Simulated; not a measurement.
# TbGe2Co2Mn2As2Nb2, PBEsol: a self-consistent calculation at fixed positions

Program: an electronic-structure code (development build), plane waves with its own PAW datasets. The cell is a stack of two films. It was generated, and needn't be a real material.

## Input

Lengths are in Å, energies in eV and positions fractional. Keys for the starting density, mixing and convergence are left out.

```yaml
crystal:
  lattice:
    - [5.114494, 0.029939, 0.065537]
    - [0.664121, -4.118691, 0.005698]
    - [0.133448, 0.007948, 10.653818]
  atoms:
    - { symbol: Tb, position: [0.734553, 0.722883, 0.178841], spin: 6.0 }
    - { symbol: Ge, position: [0.092754, 0.047201, 0.31153], spin: 0.0 }
    - { symbol: Ge, position: [0.385113, 0.405907, 0.043182], spin: 0.0 }
    - { symbol: Co, position: [0.141964, 0.013414, 0.092411], spin: -3.0 }
    - { symbol: Co, position: [0.302256, 0.471238, 0.284799], spin: 3.0 }
    - { symbol: Mn, position: [0.833913, 0.466737, 0.918264], spin: -4.5 }
    - { symbol: Mn, position: [0.340482, 0.936897, 0.903769], spin: 4.5 }
    - { symbol: As, position: [0.37367, 0.422689, 0.755093], spin: 0.0 }
    - { symbol: As, position: [0.820746, 0.917366, 0.472193], spin: 0.0 }
    - { symbol: Nb, position: [0.774761, 0.49776, 0.628563], spin: -1.0 }
    - { symbol: Nb, position: [0.309194, 0.957252, 0.603743], spin: 1.0 }
kpoints:
  mp_grid: { grid: [4, 5, 2], shift: [0.5, 0.0, 0.0] }
magnetization:
  spin_polarized: true
scf:
  occupations: { method: cold, width: 0.1759 }
hamiltonian:
  pseudopotentials: { kind: paw }
  xc: pbesol
basis:
  ecutwfc: 420
```

## Result

- Free energy: -54880.2645 eV per cell, -4989.1150 eV per atom (its zero depends on the PAW datasets)
- Energy extrapolated to zero smearing: -54880.2492 eV per cell
- Valence electrons: 167
- k-points at the start of the run: 20
- Spin: collinear
- Total spin moment of the cell: about 6.7 μB

Electrons near each atom are the smooth valence density's integral over a sphere (radii in Å: Tb 1.40, Ge 1.40, Co 1.39, Mn 1.40, As 1.40, Nb 1.40). The spheres may overlap, only waves up to 11 Å⁻¹ are summed, and the values aren't ionic charges. The spin moments are the program's own, from other spheres that don't overlap.

| Atom | Electrons | Spin moment, μB |
|---|---|---|
| Tb 1 | 16.80 | 5.81 |
| Ge 2 | 13.35 | -0.01 |
| Ge 3 | 13.20 | -0.01 |
| Co 4 | 16.93 | 0.60 |
| Co 5 | 16.57 | 0.89 |
| Mn 6 | 13.90 | -3.90 |
| Mn 7 | 14.40 | 3.02 |
| As 8 | 14.31 | -0.03 |
| As 9 | 14.27 | 0.00 |
| Nb 10 | 11.29 | 0.14 |
| Nb 11 | 11.13 | -0.05 |

Long-wave Fourier components of the smooth valence density, as its integral over the cell times exp(-iG·r), in electrons:

| h k l | d, Å | Re | Im |
|---|---|---|---|
| 0 0 1 | 10.651 | 18.5 | -14.1 |
| 0 0 2 | 5.326 | -2.94 | -9.20 |
| 1 0 0 | 5.053 | -1.90 | -22.1 |
| 1 0 1 | 4.611 | -12.5 | -32.6 |
| 1 0 -1 | 4.521 | -2.94 | 1.96 |
| 0 1 0 | 4.122 | -1.94 | 5.35 |
| 0 1 -1 | 3.846 | -18.8 | 6.67 |
| 0 1 1 | 3.843 | -2.76 | -17.1 |
| 1 0 2 | 3.713 | 12.2 | 18.1 |
| 1 0 -2 | 3.620 | 2.61 | 10.9 |
| 0 0 3 | 3.550 | 6.27 | 15.1 |
| 1 1 0 | 3.465 | 1.66 | -14.9 |
| 1 1 1 | 3.311 | 10.3 | -20.8 |
| 1 1 -1 | 3.280 | -13.3 | -15.4 |

This state isn't known to be the ground state. An open f shell has many self-consistent states, and a run often ends in a higher one.
